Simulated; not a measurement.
# Co2Sc2, PBE: a self-consistent calculation at fixed positions

Program: an electronic-structure code (development build), plane waves with its own PAW datasets. The cell is a slab in vacuum. It was generated, and needn't be a real material.

## Input

Lengths are in Å, energies in eV and positions fractional. Keys for the starting density, mixing and convergence are left out.

```yaml
crystal:
  lattice:
    - [3.084381, 0.0, 0.0]
    - [0.12469, -3.147701, 0.0]
    - [0.0, 0.0, 21.77418037]
  atoms:
    - { symbol: Co, position: [0.002834, 0.008465, 0.39037061] }
    - { symbol: Co, position: [0.008819, 0.985638, 0.54112992] }
    - { symbol: Sc, position: [0.486631, 0.481402, 0.45845477] }
    - { symbol: Sc, position: [0.488328, 0.481002, 0.60962939] }
kpoints:
  mp_grid: { grid: [6, 6, 1], shift: [0.0, 0.0, 0.0] }
magnetization:
  spin_polarized: false
scf:
  occupations: { method: gaussian, width: 0.0378 }
  lower_state_search: "off"
hamiltonian:
  pseudopotentials: { kind: paw }
  xc: pbe
efield:
  axis: 3
  dipole_correction: true
basis:
  ecutwfc: 420
```

## Result

- Free energy: -14522.5415 eV per cell, -3630.6354 eV per atom (its zero depends on the PAW datasets)
- Energy extrapolated to zero smearing: -14522.5393 eV per cell
- Valence electrons: 56
- k-points at the start of the run: 20
- Spin: not polarised

Electrons near each atom are the smooth valence density's integral over a sphere (radii in Å: Co 1.39, Sc 1.40). The spheres may overlap, only waves up to 11 Å⁻¹ are summed, and the values aren't ionic charges.

| Atom | Electrons |
|---|---|
| Co 1 | 16.32 |
| Co 2 | 16.61 |
| Sc 3 | 9.70 |
| Sc 4 | 9.60 |

Long-wave Fourier components of the smooth valence density, as its integral over the cell times exp(-iG·r), in electrons:

| h k l | d, Å | Re | Im |
|---|---|---|---|
| 0 0 1 | 21.774 | -48.2 | -2.34 |
| 0 0 2 | 10.887 | 28.7 | 3.07 |
| 0 0 3 | 7.258 | -6.25 | -1.18 |
| 0 0 4 | 5.444 | -10.1 | -3.10 |
| 0 0 5 | 4.355 | 15.8 | 8.15 |
| 0 0 6 | 3.629 | -11.6 | -11.8 |
| 0 1 0 | 3.148 | 12.8 | -1.07 |
| 0 1 1 | 3.115 | -11.5 | -6.40 |
| 0 1 -1 | 3.115 | -10.6 | 7.89 |
| 0 0 7 | 3.111 | 2.96 | 12.4 |
| 1 0 0 | 3.082 | 12.7 | -1.96 |
| 1 0 1 | 3.051 | -10.8 | -5.31 |
| 1 0 -1 | 3.051 | -11.2 | 8.82 |
| 0 1 2 | 3.024 | 7.57 | 9.11 |

This state isn't known to be the ground state.
